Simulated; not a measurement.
# Ba4Sn4Ag8Se16, r2SCAN: a self-consistent calculation at fixed positions

Program: an electronic-structure code (development build), plane waves with its own PAW datasets. The cell is a crystal's, with a point defect. It was generated, and needn't be a real material.

## Input

Lengths are in Å, energies in eV and positions fractional. Keys for the starting density, mixing and convergence are left out.

```yaml
crystal:
  lattice:
    - [-7.130061, -0.004153, 8.332346]
    - [7.144341, 0.002206, 8.344533]
    - [0.003351, 7.495343, -0.000876]
  atoms:
    - { symbol: Ba, position: [0.982115, 0.004574, 0.996181] }
    - { symbol: Ba, position: [0.008609, 0.498794, 0.509196] }
    - { symbol: Ba, position: [0.506283, 0.003279, 0.487023] }
    - { symbol: Ba, position: [0.504246, 0.47369, 0.02812] }
    - { symbol: Sn, position: [0.258964, 0.266749, 0.014943] }
    - { symbol: Sn, position: [0.239421, 0.759788, 0.489687] }
    - { symbol: Sn, position: [0.761583, 0.251011, 0.503307] }
    - { symbol: Sn, position: [0.781259, 0.756037, 0.017612] }
    - { symbol: Ag, position: [0.100463, 0.076635, 0.468869] }
    - { symbol: Ag, position: [0.079909, 0.626011, 0.9944] }
    - { symbol: Ag, position: [0.601851, 0.075754, 0.03865] }
    - { symbol: Ag, position: [0.593927, 0.594653, 0.503294] }
    - { symbol: Ag, position: [0.415068, 0.414947, 0.536373] }
    - { symbol: Ag, position: [0.423931, 0.912876, 0.025032] }
    - { symbol: Se, position: [0.895907, 0.39791, 0.996707] }
    - { symbol: Ag, position: [0.915203, 0.904202, 0.495973] }
    - { symbol: Se, position: [0.066816, 0.274816, 0.20251] }
    - { symbol: Se, position: [0.044162, 0.78855, 0.668525] }
    - { symbol: Se, position: [0.578841, 0.292468, 0.707496] }
    - { symbol: Se, position: [0.55964, 0.773253, 0.192237] }
    - { symbol: Se, position: [0.270433, 0.056652, 0.803691] }
    - { symbol: Se, position: [0.283094, 0.566599, 0.292722] }
    - { symbol: Ag, position: [0.770587, 0.063491, 0.299616] }
    - { symbol: Se, position: [0.766186, 0.560158, 0.81155] }
    - { symbol: Se, position: [0.241498, 0.452937, 0.771501] }
    - { symbol: Se, position: [0.212679, 0.950585, 0.290272] }
    - { symbol: Se, position: [0.726634, 0.427432, 0.321418] }
    - { symbol: Se, position: [0.721802, 0.948682, 0.795727] }
    - { symbol: Se, position: [0.429985, 0.2509, 0.210001] }
    - { symbol: Se, position: [0.425533, 0.735089, 0.687836] }
    - { symbol: Se, position: [0.946693, 0.230482, 0.689491] }
    - { symbol: Se, position: [0.936012, 0.738302, 0.163903] }
kpoints:
  mp_grid: { grid: [2, 2, 3], shift: [0.5, 0.5, 0.5] }
magnetization:
  spin_polarized: false
scf:
  occupations: { method: fermi_dirac, width: 0.1098 }
  lower_state_search: "off"
hamiltonian:
  pseudopotentials: { kind: paw }
  xc: r2scan
basis:
  ecutwfc: 500
```

## Result

- Free energy: -196510.0667 eV per cell, -6140.9396 eV per atom (its zero depends on the PAW datasets)
- Energy extrapolated to zero smearing: -196509.9486 eV per cell
- Valence electrons: 504
- k-points at the start of the run: 6
- Spin: not polarised

Electrons near each atom are the smooth valence density's integral over a sphere (radii in Å: Ba 1.40, Sn 1.40, Ag 1.40, Se 1.40). The spheres may overlap, only waves up to 11 Å⁻¹ are summed, and the values aren't ionic charges.

| Atom | Electrons |
|---|---|
| Ba 1 | 7.32 |
| Ba 2 | 7.30 |
| Ba 3 | 7.30 |
| Ba 4 | 7.37 |
| Sn 5 | 12.26 |
| Sn 6 | 12.32 |
| Sn 7 | 12.50 |
| Sn 8 | 12.71 |
| Ag 9 | 18.25 |
| Ag 10 | 18.09 |
| Ag 11 | 18.02 |
| Ag 12 | 18.01 |
| Ag 13 | 18.11 |
| Ag 14 | 18.11 |
| Se 15 | 14.88 |
| Ag 16 | 18.28 |
| Se 17 | 15.06 |
| Se 18 | 15.40 |
| Se 19 | 15.17 |
| Se 20 | 15.11 |
| Se 21 | 14.95 |
| Se 22 | 15.05 |
| Ag 23 | 18.20 |
| Se 24 | 15.01 |
| Se 25 | 15.03 |
| Se 26 | 15.37 |
| Se 27 | 15.21 |
| Se 28 | 15.04 |
| Se 29 | 15.19 |
| Se 30 | 15.05 |
| Se 31 | 15.08 |
| Se 32 | 15.87 |

Long-wave Fourier components of the smooth valence density, as the integral over the cell of the density times exp(-iG·r), in electrons:

| h k l | d, Å | Re | Im |
|---|---|---|---|
| 0 1 0 | 10.854 | 9.27 | 3.66 |
| 1 0 0 | 10.835 | 0.67 | 6.47 |
| 1 1 0 | 8.338 | 16.7 | 11.4 |
| 0 0 1 | 7.495 | -7.03 | -12.4 |
| 1 -1 0 | 7.137 | 8.88 | -3.42 |
| 0 1 1 | 6.169 | 2.47 | -11.0 |
| 1 0 -1 | 6.167 | -2.79 | 3.54 |
| 0 1 -1 | 6.166 | 7.27 | 21.4 |
| 1 0 1 | 6.162 | -3.08 | 5.95 |
| 1 1 -1 | 5.575 | -109 | 5.42 |
| 1 1 1 | 5.574 | -109 | 13.0 |
| 0 2 0 | 5.427 | 9.93 | 14.2 |
| 2 0 0 | 5.418 | 4.40 | 2.05 |
| 1 2 0 | 5.183 | -16.2 | -6.78 |

This state isn't known to be the ground state.
